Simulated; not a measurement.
# Nb3Tl, a composed functional: a self-consistent calculation at fixed positions

Program: an electronic-structure code (development build), plane waves with its own PAW datasets. The cell is a known structure type with other elements put in, then strained and with its atoms displaced. It was generated, and needn't be a real material.

## Input

Lengths are in Å, energies in eV and positions fractional. Keys for the starting density, mixing and convergence are left out.

```yaml
crystal:
  lattice:
    - [4.422128, -0.071024, -0.037931]
    - [-0.071024, 4.402186, 0.04262]
    - [-0.037931, 0.04262, 4.489596]
  atoms:
    - { symbol: Nb, position: [0.029178, 0.455342, 0.435243] }
    - { symbol: Nb, position: [0.490852, 0.051173, 0.432741] }
    - { symbol: Nb, position: [0.508015, 0.483033, 0.997929] }
    - { symbol: Tl, position: [0.007412, 0.026632, 0.034745] }
kpoints:
  mp_grid: { grid: [3, 3, 3], shift: [0, 0, 0] }
magnetization:
  spin_polarized: false
scf:
  occupations: { method: fermi_dirac }
hamiltonian:
  pseudopotentials: { kind: paw }
  xc: { exchange: pbe, correlation: pbe, exx: { coeff: 0.168 } }
basis:
  ecutwfc: 420
```

## Result

The hybrid ran on the mesh above. Its free energy and density were then corrected to a 4×4×4 mesh, by adding the change that a PBE run showed between the two meshes.

- Free energy: -25101.7597 eV per cell, -6275.4399 eV per atom (its zero depends on the PAW datasets)
- Valence electrons: 52
- k-points at the start of the run: 14
- Spin: not polarised

Electrons near each atom are the smooth valence density's integral over a sphere (radii in Å: Nb 1.40, Tl 1.40). The spheres may overlap, only waves up to 11 Å⁻¹ are summed, and the values aren't ionic charges.

| Atom | Electrons |
|---|---|
| Nb 1 | 11.28 |
| Nb 2 | 11.30 |
| Nb 3 | 11.19 |
| Tl 4 | 11.59 |

Long-wave Fourier components of the smooth valence density, as its integral over the cell times exp(-iG·r), in electrons:

| h k l | d, Å | Re | Im |
|---|---|---|---|
| 0 0 1 | 4.489 | 1.46 | -9.75 |
| 1 0 0 | 4.420 | -0.09 | -2.27 |
| 0 1 0 | 4.400 | -0.10 | -8.29 |
| 1 0 -1 | 3.176 | 0.89 | 3.08 |
| 0 1 1 | 3.172 | -1.88 | 0.38 |
| 1 -1 0 | 3.169 | 1.40 | 0.26 |
| 1 0 1 | 3.124 | -0.65 | 0.18 |
| 0 1 -1 | 3.113 | 2.12 | 3.58 |
| 1 1 0 | 3.070 | 0.34 | 0.10 |
| 1 -1 -1 | 2.620 | 20.4 | -3.64 |
| 1 -1 1 | 2.558 | 20.2 | 2.28 |
| 1 1 1 | 2.536 | 20.6 | 1.62 |
| 1 1 -1 | 2.532 | 20.2 | -4.80 |
| 0 0 2 | 2.244 | 14.8 | 4.91 |

This state isn't known to be the ground state.
